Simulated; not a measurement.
# KF3Co, a composed functional: a self-consistent calculation at fixed positions

Program: an electronic-structure code (development build), plane waves with its own PAW datasets. The cell is strained, with displaced atoms. It was generated, and needn't be a real material.

## Input

Lengths are in Å, energies in eV and positions fractional. Keys for the starting density, mixing and convergence are left out.

```yaml
crystal:
  lattice:
    - [3.906996, 0.144196, -0.087837]
    - [0.144196, 3.970243, -0.067698]
    - [-0.087837, -0.067698, 3.911761]
  atoms:
    - { symbol: K, position: [0.052977, 0.011128, 0.00736] }
    - { symbol: F, position: [0.985459, 0.450162, 0.46267] }
    - { symbol: F, position: [0.451271, 0.026271, 0.526546] }
    - { symbol: F, position: [0.570073, 0.440132, 0.001097] }
    - { symbol: Co, position: [0.510708, 0.543858, 0.483113] }
kpoints:
  mp_grid: { grid: [5, 5, 5], shift: [0.0, 0.5, 0.0] }
magnetization:
  spin_polarized: false
scf:
  occupations: { method: fermi_dirac }
  lower_state_search: "off"
hamiltonian:
  pseudopotentials: { kind: paw }
  xc: { exchange: r2scan, correlation: pbesol }
basis:
  ecutwfc: 500
```

## Result

- Free energy: -9117.6289 eV per cell, -1823.5258 eV per atom (its zero depends on the PAW datasets)
- Energy extrapolated to zero smearing: -9117.5779 eV per cell
- Valence electrons: 47
- k-points at the start of the run: 63
- Spin: not polarised

Electrons near each atom are the smooth valence density's integral over a sphere (radii in Å: K 1.40, F 0.96, Co 1.39). The spheres may overlap, only waves up to 11 Å⁻¹ are summed, and the values aren't ionic charges.

| Atom | Electrons |
|---|---|
| K 1 | 7.92 |
| F 2 | 6.79 |
| F 3 | 6.79 |
| F 4 | 6.78 |
| Co 5 | 16.93 |

Long-wave Fourier components of the smooth valence density, as its integral over the cell times exp(-iG·r), in electrons:

| h k l | d, Å | Re | Im |
|---|---|---|---|
| 0 1 0 | 3.961 | -12.7 | -1.82 |
| 0 0 1 | 3.907 | -13.5 | -2.21 |
| 1 0 0 | 3.897 | -13.3 | 0.24 |
| 1 1 0 | 2.883 | 11.1 | -9.30 |
| 0 1 -1 | 2.827 | 11.0 | -6.25 |
| 1 0 -1 | 2.820 | 11.2 | 1.98 |
| 0 1 1 | 2.738 | 11.0 | -0.02 |
| 1 0 1 | 2.701 | 11.6 | 0.08 |
| 1 -1 0 | 2.683 | 9.79 | -3.71 |
| 1 1 -1 | 2.384 | 7.71 | 5.43 |
| 1 1 1 | 2.261 | 5.65 | 3.21 |
| 1 -1 -1 | 2.220 | 3.66 | -4.39 |
| 1 -1 1 | 2.203 | 5.07 | -6.18 |
| 0 2 0 | 1.980 | 20.9 | -1.69 |

This state isn't known to be the ground state.
